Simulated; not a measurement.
# Ir4Er2, a composed functional: a self-consistent calculation at fixed positions

Program: an electronic-structure code (development build), plane waves with its own PAW datasets. The cell is a known structure type with other elements put in, at an estimated volume. It was generated, and needn't be a real material.

## Input

Lengths are in Å, energies in eV and positions fractional. Keys for the starting density, mixing and convergence are left out.

```yaml
crystal:
  lattice:
    - [0.0, 3.810665, 3.810665]
    - [3.810665, 0.0, 3.810665]
    - [3.810665, 3.810665, 0.0]
  atoms:
    - { symbol: Ir, position: [0.625, 0.625, 0.625] }
    - { symbol: Ir, position: [0.125, 0.625, 0.625] }
    - { symbol: Ir, position: [0.625, 0.625, 0.125] }
    - { symbol: Ir, position: [0.625, 0.125, 0.625] }
    - { symbol: Er, position: [0.0, 0.0, 0.0] }
    - { symbol: Er, position: [0.25, 0.25, 0.25] }
kpoints:
  mp_grid: { grid: [2, 2, 2], shift: [0, 0, 0] }
magnetization:
  spin_polarized: false
scf:
  occupations: { method: fermi_dirac }
hamiltonian:
  pseudopotentials: { kind: paw }
  xc:
    exchange: pbe
    correlation: pbe
    exx: { coeff: 0.19, omega: 0.164 }
basis:
  ecutwfc: 420
```

## Result

The hybrid ran on the mesh above. Its free energy and density were then corrected to a 4×4×4 mesh, by adding the change that a PBE run showed between the two meshes.

- Free energy: -71918.0658 eV per cell, -11986.3443 eV per atom (its zero depends on the PAW datasets)
- Valence electrons: 112
- Spin: not polarised

Electrons near each atom are the smooth valence density's integral over a sphere (radii in Å: Ir 1.40, Er 1.40). The spheres may overlap, only waves up to 11 Å⁻¹ are summed, and the values aren't ionic charges.

| Atom | Electrons |
|---|---|
| Ir 1 | 16.08 |
| Ir 2 | 16.08 |
| Ir 3 | 16.08 |
| Ir 4 | 16.08 |
| Er 5 | 20.06 |
| Er 6 | 20.06 |

Long-wave Fourier components of the smooth valence density, as its integral over the cell times exp(-iG·r), in electrons:

| h k l | d, Å | Re | Im |
|---|---|---|---|
| 0 0 1 | 4.400 | -0.87 | 0.87 |
| 0 1 0 | 4.400 | -0.87 | 0.87 |
| 1 0 0 | 4.400 | -0.87 | 0.87 |
| 1 1 1 | 4.400 | -0.87 | -0.87 |
| 1 2 1 | 2.695 | 26.9 | 0.00 |
| 2 1 1 | 2.695 | 26.9 | 0.00 |
| 0 1 -1 | 2.695 | 26.9 | 0.00 |
| 1 0 -1 | 2.695 | 26.9 | 0.00 |
| 1 1 2 | 2.695 | 26.9 | 0.00 |
| 1 -1 0 | 2.695 | 26.9 | 0.00 |
| 0 1 2 | 2.298 | 22.1 | 22.1 |
| 0 2 1 | 2.298 | 22.1 | 22.1 |
| 1 0 2 | 2.298 | 22.0 | 22.0 |
| 1 1 -1 | 2.298 | 22.0 | -22.0 |

This state isn't known to be the ground state.
